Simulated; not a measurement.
# Ga4S6, HSE06: a self-consistent calculation at fixed positions

Program: an electronic-structure code (development build), plane waves with its own PAW datasets. The cell is strained, with displaced atoms. It was generated, and needn't be a real material.

## Input

Lengths are in Å, energies in eV and positions fractional. Keys for the starting density, mixing and convergence are left out.

```yaml
crystal:
  lattice:
    - [0.010794, 6.24807, -0.024616]
    - [5.455428, -3.114662, 0.02]
    - [3.564958, 0.029258, -5.884478]
  atoms:
    - { symbol: Ga, position: [0.478836, 0.077633, 0.860107] }
    - { symbol: Ga, position: [0.651997, 0.117372, 0.398053] }
    - { symbol: Ga, position: [0.196707, 0.435381, 0.901888] }
    - { symbol: Ga, position: [0.307244, 0.454602, 0.356381] }
    - { symbol: S, position: [0.072155, 0.039202, 0.013063] }
    - { symbol: S, position: [0.927309, 0.04696, 0.49097] }
    - { symbol: S, position: [0.221957, 0.653568, 0.505896] }
    - { symbol: S, position: [0.41985, 0.670623, 0.008443] }
    - { symbol: S, position: [0.829199, 0.425697, 0.95652] }
    - { symbol: S, position: [0.580265, 0.340215, 0.497855] }
kpoints:
  mp_grid: { grid: [2, 2, 2], shift: [0, 0, 0] }
magnetization:
  spin_polarized: false
scf:
  occupations: { method: fermi_dirac }
hamiltonian:
  pseudopotentials: { kind: paw }
  xc: hse06
basis:
  ecutwfc: 420
```

## Result

The hybrid ran on the mesh above. Its free energy and density were then corrected to a 4×4×3 mesh, by adding the change that a PBE run showed between the two meshes.

- Free energy: -20551.1208 eV per cell, -2055.1121 eV per atom (its zero depends on the PAW datasets)
- Valence electrons: 88
- k-points at the start of the run: 8
- Spin: not polarised

Electrons near each atom are the smooth valence density's integral over a sphere (radii in Å: Ga 1.40, S 1.32). The spheres may overlap, only waves up to 11 Å⁻¹ are summed, and the values aren't ionic charges.

| Atom | Electrons |
|---|---|
| Ga 1 | 12.26 |
| Ga 2 | 12.64 |
| Ga 3 | 13.26 |
| Ga 4 | 12.81 |
| S 5 | 5.56 |
| S 6 | 5.61 |
| S 7 | 5.42 |
| S 8 | 6.09 |
| S 9 | 5.31 |
| S 10 | 5.76 |

Long-wave Fourier components of the smooth valence density, as its integral over the cell times exp(-iG·r), in electrons:

| h k l | d, Å | Re | Im |
|---|---|---|---|
| 0 0 1 | 5.889 | 0.20 | 0.10 |
| 1 -1 0 | 5.197 | -12.1 | 17.4 |
| 0 1 1 | 5.196 | -3.05 | 6.61 |
| 1 0 0 | 5.192 | -14.0 | -13.7 |
| 0 1 0 | 4.675 | -4.91 | -20.3 |
| 1 0 1 | 4.626 | 7.96 | -9.24 |
| 1 -1 -1 | 4.588 | -6.78 | 4.64 |
| 1 -1 1 | 3.446 | 7.21 | -7.41 |
| 1 0 -1 | 3.427 | 0.91 | -9.73 |
| 0 1 2 | 3.410 | 16.2 | -5.39 |
| 1 1 1 | 3.150 | -8.05 | -27.6 |
| 1 -2 -1 | 3.140 | 2.97 | -16.7 |
| 2 -1 0 | 3.124 | 31.2 | -6.55 |
| 0 1 -1 | 2.986 | -2.25 | -0.98 |

This state isn't known to be the ground state.
